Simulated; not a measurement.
# OsO3Pb, r2SCAN +U with spin-orbit coupling: a self-consistent calculation at fixed positions

Program: an electronic-structure code (development build), plane waves with its own PAW datasets. The cell is a known structure type with other elements put in, at an estimated volume, with no exact symmetry. It was generated, and needn't be a real material.

## Input

Lengths are in Å, energies in eV and positions fractional. Keys for the starting density, mixing and convergence are left out.

```yaml
crystal:
  lattice:
    - [4.02540583, 0.0, 0.0]
    - [0.0, 4.02540583, 0.0]
    - [0.0, 0.0, 4.02540583]
  atoms:
    - { symbol: Os, position: [0.000542947, 0.000346802, 0.00029228] }
    - { symbol: O, position: [0.505389288, 0.991741846, 0.024704404] }
    - { symbol: O, position: [0.991067589, 0.503353668, 0.994862114] }
    - { symbol: O, position: [0.011218591, 0.991326094, 0.499562328] }
    - { symbol: Pb, position: [0.506686754, 0.484950649, 0.490847714] }
kpoints:
  mp_grid: { grid: [5, 5, 5], shift: [0.0, 0.0, 0.0] }
magnetization:
  noncollinear: true
  spin_orbit: true
scf:
  occupations: { method: gaussian, width: 0.0966 }
hamiltonian:
  pseudopotentials: { kind: paw_fr }
  xc: r2scan
  hubbard:
    projectors: all-electron-ortho-atomic
    sites: [{ species: Os, l: d, u_eff: 1.54 }]
basis:
  ecutwfc: 500
```

## Result

- Free energy: -24961.3608 eV per cell, -4992.2722 eV per atom (its zero depends on the PAW datasets)
- Energy extrapolated to zero smearing: -24961.3520 eV per cell
- Valence electrons: 48
- k-points at the start of the run: 63
- Spin: spinor wavefunctions, with every site's spin moment under 0.01 μB

Electrons near each atom are the smooth valence density's integral over a sphere (radii in Å: Os 1.40, O 0.95, Pb 1.40). The spheres may overlap, only waves up to 11 Å⁻¹ are summed, and the values aren't ionic charges.

| Atom | Electrons |
|---|---|
| Os 1 | 15.19 |
| O 2 | 5.73 |
| O 3 | 5.72 |
| O 4 | 5.72 |
| Pb 5 | 11.74 |

Eigenvalues of the Hubbard occupation matrices (spin and orbital together):

- Os 1 5d: 0.34 0.34 0.35 0.35 0.55 0.55 0.89 0.89 0.90 0.90

Long-wave Fourier components of the smooth valence density, as its integral over the cell times exp(-iG·r), in electrons:

| h k l | d, Å | Re | Im |
|---|---|---|---|
| 0 0 1 | 4.025 | 6.92 | -1.20 |
| 0 1 0 | 4.025 | 7.00 | -0.26 |
| 1 0 0 | 4.025 | 6.95 | 0.46 |
| 0 1 1 | 2.846 | 11.1 | 0.27 |
| 0 1 -1 | 2.846 | 11.1 | 1.16 |
| 1 0 1 | 2.846 | 11.2 | 1.56 |
| 1 0 -1 | 2.846 | 11.2 | -0.81 |
| 1 1 0 | 2.846 | 11.1 | 0.02 |
| 1 -1 0 | 2.846 | 11.1 | -1.47 |
| 1 1 1 | 2.324 | -9.68 | -0.34 |
| 1 1 -1 | 2.324 | -9.69 | -0.57 |
| 1 -1 1 | 2.324 | -9.58 | 1.34 |
| 1 -1 -1 | 2.324 | -9.61 | 1.10 |
| 0 0 2 | 2.013 | 18.4 | -0.24 |

A later search on this cell and these settings reached a state 48 meV per atom lower, so the state above isn't the ground state.
